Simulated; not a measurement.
# O4AsB, a composed functional: a self-consistent calculation at fixed positions

Program: an electronic-structure code (development build), plane waves with its own PAW datasets. The cell matches entry 1534965 of the Crystallography Open Database, at 1.047 times its volume per atom.

## Input

Lengths are in Å, energies in eV and positions fractional. Keys for the starting density, mixing and convergence are left out.

```yaml
crystal:
  lattice:
    - [-2.26708264, 2.26708264, 3.45912657]
    - [2.26708264, -2.26708264, 3.45912657]
    - [2.26708264, 2.26708264, -3.45912657]
  atoms:
    - { symbol: O, position: [0.40589, 0.29022, 0.43135] }
    - { symbol: O, position: [0.70978, 0.14113, 0.11567] }
    - { symbol: O, position: [0.85887, 0.97454, 0.56865] }
    - { symbol: O, position: [0.02546, 0.59411, 0.88433] }
    - { symbol: As, position: [0.0, 0.0, 0.0] }
    - { symbol: B, position: [0.75, 0.25, 0.5] }
kpoints:
  mp_grid: { grid: [5, 5, 6], shift: [0.5, 0.5, 0.5] }
magnetization:
  spin_polarized: false
scf:
  occupations: { method: methfessel_paxton, width: 0.0553 }
  lower_state_search: "off"
hamiltonian:
  pseudopotentials: { kind: paw }
  xc: { exchange: r2scan, correlation: pbesol }
basis:
  ecutwfc: 500
```

## Result

- Free energy: -7307.7390 eV per cell, -1217.9565 eV per atom (its zero depends on the PAW datasets)
- Energy extrapolated to zero smearing: -7307.7390 eV per cell
- Valence electrons: 42
- k-points at the start of the run: 75
- Spin: not polarised

Electrons near each atom are the smooth valence density's integral over a sphere (radii in Å: O 0.95, As 1.40, B 1.15). The spheres may overlap, only waves up to 11 Å⁻¹ are summed, and the values aren't ionic charges.

| Atom | Electrons |
|---|---|
| O 1 | 5.93 |
| O 2 | 5.93 |
| O 3 | 5.93 |
| O 4 | 5.93 |
| As 5 | 16.53 |
| B 6 | 4.69 |

Long-wave Fourier components of the smooth valence density, as its integral over the cell times exp(-iG·r), in electrons:

| h k l | d, Å | Re | Im |
|---|---|---|---|
| 0 1 0 | 3.792 | 13.7 | -6.64 |
| 0 1 -1 | 3.792 | 13.7 | 6.64 |
| 1 0 0 | 3.792 | 13.7 | 6.64 |
| 1 0 -1 | 3.792 | 13.7 | -6.64 |
| 1 1 -1 | 3.459 | 7.43 | 0.00 |
| 1 -1 0 | 3.206 | 7.41 | 0.00 |
| 0 0 1 | 3.206 | 7.41 | 0.00 |
| 0 2 -1 | 2.351 | 9.02 | -12.3 |
| 1 1 0 | 2.351 | 9.02 | 12.3 |
| 1 1 -2 | 2.351 | 9.02 | 12.3 |
| 2 0 -1 | 2.351 | 9.02 | -12.3 |
| 1 -1 1 | 2.267 | -1.00 | 0.00 |
| 1 -1 -1 | 2.267 | -1.00 | 0.00 |
| 1 2 -1 | 2.055 | 5.29 | -2.27 |

This state isn't known to be the ground state.
